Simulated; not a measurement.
# Yb2Ge4Al4, PBE: a self-consistent calculation at fixed positions

Program: an electronic-structure code (development build), plane waves with its own PAW datasets. The cell matches entry 1519095 of the Crystallography Open Database, at 0.964 times its volume per atom.

## Input

Lengths are in Å, energies in eV and positions fractional. Keys for the starting density, mixing and convergence are left out.

```yaml
crystal:
  lattice:
    - [4.1276057, 0.0, 0.0]
    - [-2.06380285, 3.57461123, 0.0]
    - [0.0, 0.0, 13.96412763]
  atoms:
    - { symbol: Yb, position: [0.0, 0.0, 0.0] }
    - { symbol: Yb, position: [0.0, 0.0, 0.5] }
    - { symbol: Ge, position: [0.33333, 0.66667, 0.12925] }
    - { symbol: Ge, position: [0.33333, 0.66667, 0.62925] }
    - { symbol: Ge, position: [0.66667, 0.33333, 0.37075] }
    - { symbol: Ge, position: [0.66667, 0.33333, 0.87075] }
    - { symbol: Al, position: [0.33333, 0.66667, 0.31615] }
    - { symbol: Al, position: [0.33333, 0.66667, 0.81615] }
    - { symbol: Al, position: [0.66667, 0.33333, 0.18385] }
    - { symbol: Al, position: [0.66667, 0.33333, 0.68385] }
kpoints:
  mp_grid: { grid: [5, 5, 2], shift: [0.0, 0.0, 0.5] }
magnetization:
  spin_polarized: true
scf:
  occupations: { method: fermi_dirac }
hamiltonian:
  pseudopotentials: { kind: paw }
  xc: pbe
basis:
  ecutwfc: 420
```

## Result

- Free energy: -46923.9068 eV per cell, -4692.3907 eV per atom (its zero depends on the PAW datasets)
- Energy extrapolated to zero smearing: -46923.7917 eV per cell
- Valence electrons: 116
- k-points at the start of the run: 7
- Spin: collinear, with every site's spin moment under 0.01 μB

Electrons near each atom are the smooth valence density's integral over a sphere (radii in Å: Yb 1.40, Ge 1.40, Al 1.40). The spheres may overlap, only waves up to 11 Å⁻¹ are summed, and the values aren't ionic charges.

| Atom | Electrons |
|---|---|
| Yb 1 | 22.04 |
| Yb 2 | 22.04 |
| Ge 3 | 13.26 |
| Ge 4 | 13.26 |
| Ge 5 | 13.26 |
| Ge 6 | 13.26 |
| Al 7 | 2.24 |
| Al 8 | 2.24 |
| Al 9 | 2.24 |
| Al 10 | 2.24 |

Long-wave Fourier components of the smooth valence density, as its integral over the cell times exp(-iG·r), in electrons:

| h k l | d, Å | Re | Im |
|---|---|---|---|
| 0 0 2 | 6.982 | 35.2 | 0.00 |
| 0 1 0 | 3.575 | 12.9 | 0.00 |
| 1 0 0 | 3.575 | 12.9 | 0.00 |
| 1 -1 0 | 3.575 | 12.9 | 0.00 |
| 0 0 4 | 3.491 | -6.75 | 0.00 |
| 0 1 2 | 3.182 | 69.1 | 0.00 |
| 0 1 -2 | 3.182 | 2.63 | 0.00 |
| 1 0 2 | 3.182 | 2.63 | 0.00 |
| 1 0 -2 | 3.182 | 69.1 | 0.00 |
| 1 -1 2 | 3.182 | 69.1 | 0.00 |
| 1 -1 -2 | 3.182 | 2.63 | 0.00 |
| 0 1 4 | 2.498 | 43.5 | 0.00 |
| 0 1 -4 | 2.498 | 49.1 | 0.00 |
| 1 0 4 | 2.498 | 49.1 | 0.00 |

This state isn't known to be the ground state.
